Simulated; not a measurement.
# W2Co6, PBE: a self-consistent calculation at fixed positions

Program: an electronic-structure code (development build), plane waves with its own PAW datasets. The cell is a known structure type with other elements put in, then strained and with its atoms displaced. It was generated, and needn't be a real material.

## Input

Lengths are in Å, energies in eV and positions fractional. Keys for the starting density, mixing and convergence are left out.

```yaml
crystal:
  lattice:
    - [5.188823, -0.05824, -0.035598]
    - [-2.644849, 4.615479, 0.015358]
    - [-0.028568, -0.002262, 4.220682]
  atoms:
    - { symbol: W, position: [0.302016, 0.63291, 0.230255] }
    - { symbol: W, position: [0.665005, 0.344181, 0.754406] }
    - { symbol: Co, position: [0.849796, 0.645718, 0.241422] }
    - { symbol: Co, position: [0.203536, 0.808334, 0.78758] }
    - { symbol: Co, position: [0.333653, 0.178798, 0.250359] }
    - { symbol: Co, position: [0.20495, 0.357873, 0.800471] }
    - { symbol: Co, position: [0.823261, 0.137854, 0.267633] }
    - { symbol: Co, position: [0.670346, 0.78691, 0.750297] }
kpoints:
  mp_grid: { grid: [4, 4, 4], shift: [0.0, 0.5, 0.0] }
magnetization:
  spin_polarized: false
scf:
  occupations: { method: fermi_dirac }
  lower_state_search: "off"
hamiltonian:
  pseudopotentials: { kind: paw }
  xc: pbe
basis:
  ecutwfc: 420
```

## Result

- Free energy: -51525.1101 eV per cell, -6440.6388 eV per atom (its zero depends on the PAW datasets)
- Energy extrapolated to zero smearing: -51524.9436 eV per cell
- Valence electrons: 130
- k-points at the start of the run: 32
- Spin: not polarised

Electrons near each atom are the smooth valence density's integral over a sphere (radii in Å: W 1.40, Co 1.39). The spheres may overlap, only waves up to 11 Å⁻¹ are summed, and the values aren't ionic charges.

| Atom | Electrons |
|---|---|
| W 1 | 12.81 |
| W 2 | 12.62 |
| Co 3 | 17.15 |
| Co 4 | 17.19 |
| Co 5 | 17.01 |
| Co 6 | 17.34 |
| Co 7 | 16.87 |
| Co 8 | 17.05 |

Long-wave Fourier components of the smooth valence density, as its integral over the cell times exp(-iG·r), in electrons:

| h k l | d, Å | Re | Im |
|---|---|---|---|
| 0 1 0 | 4.585 | -6.41 | 2.89 |
| 1 -1 0 | 4.559 | 4.97 | -0.17 |
| 1 0 0 | 4.473 | 0.57 | -3.85 |
| 0 0 1 | 4.220 | 8.61 | -0.94 |
| 1 -1 -1 | 3.115 | 8.80 | -1.11 |
| 0 1 -1 | 3.107 | 10.4 | 7.34 |
| 0 1 1 | 3.103 | -17.5 | -3.51 |
| 1 0 -1 | 3.089 | -8.14 | -0.76 |
| 1 -1 1 | 3.080 | -8.61 | 1.43 |
| 1 0 1 | 3.051 | 10.9 | -15.4 |
| 1 -2 0 | 2.660 | -10.4 | 7.61 |
| 1 1 0 | 2.608 | -10.6 | 6.05 |
| 2 -1 0 | 2.594 | -9.59 | 4.46 |
| 0 2 0 | 2.293 | -33.2 | -7.20 |

This state isn't known to be the ground state.
